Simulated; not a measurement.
# ErBi2BrO4, PBE: a self-consistent calculation at fixed positions

Program: an electronic-structure code (development build), plane waves with its own PAW datasets. The cell is a known structure type with other elements put in, then strained and with its atoms displaced. It was generated, and needn't be a real material.

## Input

Lengths are in Å, energies in eV and positions fractional. Keys for the starting density, mixing and convergence are left out.

```yaml
crystal:
  lattice:
    - [3.762908, 0.095874, 0.026217]
    - [0.095874, 3.831171, -0.073029]
    - [0.062178, -0.173199, 9.64333]
  atoms:
    - { symbol: Er, position: [0.965415, 0.027299, 0.983774] }
    - { symbol: Bi, position: [0.497886, 0.519367, 0.742562] }
    - { symbol: Bi, position: [0.507572, 0.474687, 0.291164] }
    - { symbol: Br, position: [0.988386, 0.994347, 0.501893] }
    - { symbol: O, position: [0.551086, 0.963468, 0.840368] }
    - { symbol: O, position: [0.039985, 0.540865, 0.843333] }
    - { symbol: O, position: [0.503471, 0.091186, 0.146236] }
    - { symbol: O, position: [0.996593, 0.494626, 0.138181] }
kpoints:
  mp_grid: { grid: [5, 5, 2], shift: [0.0, 0.5, 0.0] }
magnetization:
  spin_polarized: false
scf:
  occupations: { method: fermi_dirac }
  lower_state_search: "off"
hamiltonian:
  pseudopotentials: { kind: paw }
  xc: pbe
basis:
  ecutwfc: 420
```

## Result

- Free energy: -41933.7507 eV per cell, -5241.7188 eV per atom (its zero depends on the PAW datasets)
- Energy extrapolated to zero smearing: -41933.4487 eV per cell
- Valence electrons: 83
- k-points at the start of the run: 26
- Spin: not polarised

Electrons near each atom are the smooth valence density's integral over a sphere (radii in Å: Er 1.40, Bi 1.40, Br 1.40, O 0.95). The spheres may overlap, only waves up to 11 Å⁻¹ are summed, and the values aren't ionic charges.

| Atom | Electrons |
|---|---|
| Er 1 | 20.10 |
| Bi 2 | 13.18 |
| Bi 3 | 12.76 |
| Br 4 | 6.07 |
| O 5 | 5.84 |
| O 6 | 5.81 |
| O 7 | 5.68 |
| O 8 | 5.58 |

Long-wave Fourier components of the smooth valence density, as its integral over the cell times exp(-iG·r), in electrons:

| h k l | d, Å | Re | Im |
|---|---|---|---|
| 0 0 1 | 9.637 | 23.9 | 3.30 |
| 0 0 2 | 4.819 | -4.77 | 7.23 |
| 0 1 0 | 3.825 | 0.52 | -3.51 |
| 1 0 0 | 3.759 | 1.11 | 4.75 |
| 0 1 -1 | 3.602 | 20.6 | -4.83 |
| 1 0 1 | 3.520 | 15.0 | 4.80 |
| 0 1 1 | 3.511 | 7.68 | -1.13 |
| 1 0 -1 | 3.485 | 14.9 | 1.80 |
| 0 0 3 | 3.212 | 0.49 | -0.41 |
| 0 1 -2 | 3.053 | 34.8 | -2.96 |
| 1 0 2 | 2.985 | 30.9 | 2.59 |
| 0 1 2 | 2.943 | 27.0 | -1.82 |
| 1 0 -2 | 2.943 | 32.2 | 2.94 |
| 1 1 0 | 2.752 | 14.5 | 5.55 |

This state isn't known to be the ground state.
